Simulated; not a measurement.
# Cs2I6Re, r2SCAN: a self-consistent calculation at fixed positions

Program: an electronic-structure code (development build), plane waves with its own PAW datasets. The cell is a known structure type with other elements put in, then strained and with its atoms displaced. It was generated, and needn't be a real material.

## Input

Lengths are in Å, energies in eV and positions fractional. Keys for the starting density, mixing and convergence are left out.

```yaml
crystal:
  lattice:
    - [0.026684, 5.845368, 5.484996]
    - [5.767969, 0.16909, 5.342589]
    - [5.830694, 5.765686, 0.106366]
  atoms:
    - { symbol: Cs, position: [0.258165, 0.241886, 0.244074] }
    - { symbol: Cs, position: [0.747653, 0.75396, 0.751469] }
    - { symbol: I, position: [0.759765, 0.216191, 0.242913] }
    - { symbol: I, position: [0.231891, 0.76202, 0.224911] }
    - { symbol: I, position: [0.230116, 0.768057, 0.767166] }
    - { symbol: I, position: [0.767084, 0.226207, 0.771047] }
    - { symbol: I, position: [0.222775, 0.243788, 0.75508] }
    - { symbol: I, position: [0.763295, 0.778021, 0.22232] }
    - { symbol: Re, position: [0.005893, 0.010854, 0.994242] }
kpoints:
  mp_grid: { grid: [3, 3, 3], shift: [0.5, 0.5, 0.0] }
magnetization:
  spin_polarized: false
scf:
  occupations: { method: fermi_dirac }
  lower_state_search: "off"
hamiltonian:
  pseudopotentials: { kind: paw }
  xc: r2scan
basis:
  ecutwfc: 500
```

## Result

- Free energy: -67426.7420 eV per cell, -7491.8602 eV per atom (its zero depends on the PAW datasets)
- Energy extrapolated to zero smearing: -67426.5770 eV per cell
- Valence electrons: 135
- k-points at the start of the run: 14
- Spin: not polarised

Electrons near each atom are the smooth valence density's integral over a sphere (radii in Å: Cs 1.40, I 1.40, Re 1.40). The spheres may overlap, only waves up to 11 Å⁻¹ are summed, and the values aren't ionic charges.

| Atom | Electrons |
|---|---|
| Cs 1 | 6.68 |
| Cs 2 | 6.68 |
| I 3 | 15.17 |
| I 4 | 15.18 |
| I 5 | 15.16 |
| I 6 | 15.18 |
| I 7 | 15.26 |
| I 8 | 15.21 |
| Re 9 | 13.84 |

Long-wave Fourier components of the smooth valence density, as its integral over the cell times exp(-iG·r), in electrons:

| h k l | d, Å | Re | Im |
|---|---|---|---|
| 1 1 1 | 6.598 | 25.2 | -0.17 |
| 1 0 0 | 6.562 | 22.4 | -0.14 |
| 0 0 1 | 6.426 | 22.9 | 0.65 |
| 0 1 0 | 6.335 | 24.7 | -0.66 |
| 0 1 1 | 5.785 | 29.5 | 0.26 |
| 1 0 1 | 5.716 | 29.3 | 2.90 |
| 1 1 0 | 5.356 | 28.9 | 2.87 |
| 1 1 2 | 4.099 | -3.72 | 0.77 |
| 1 -1 0 | 4.035 | -4.03 | 4.07 |
| 2 1 1 | 3.999 | -3.63 | -2.72 |
| 1 0 -1 | 3.944 | -4.28 | -2.19 |
| 1 2 1 | 3.917 | -3.53 | -0.83 |
| 0 1 -1 | 3.824 | -4.02 | 3.59 |
| 2 1 2 | 3.487 | 7.18 | -0.57 |

This state isn't known to be the ground state.
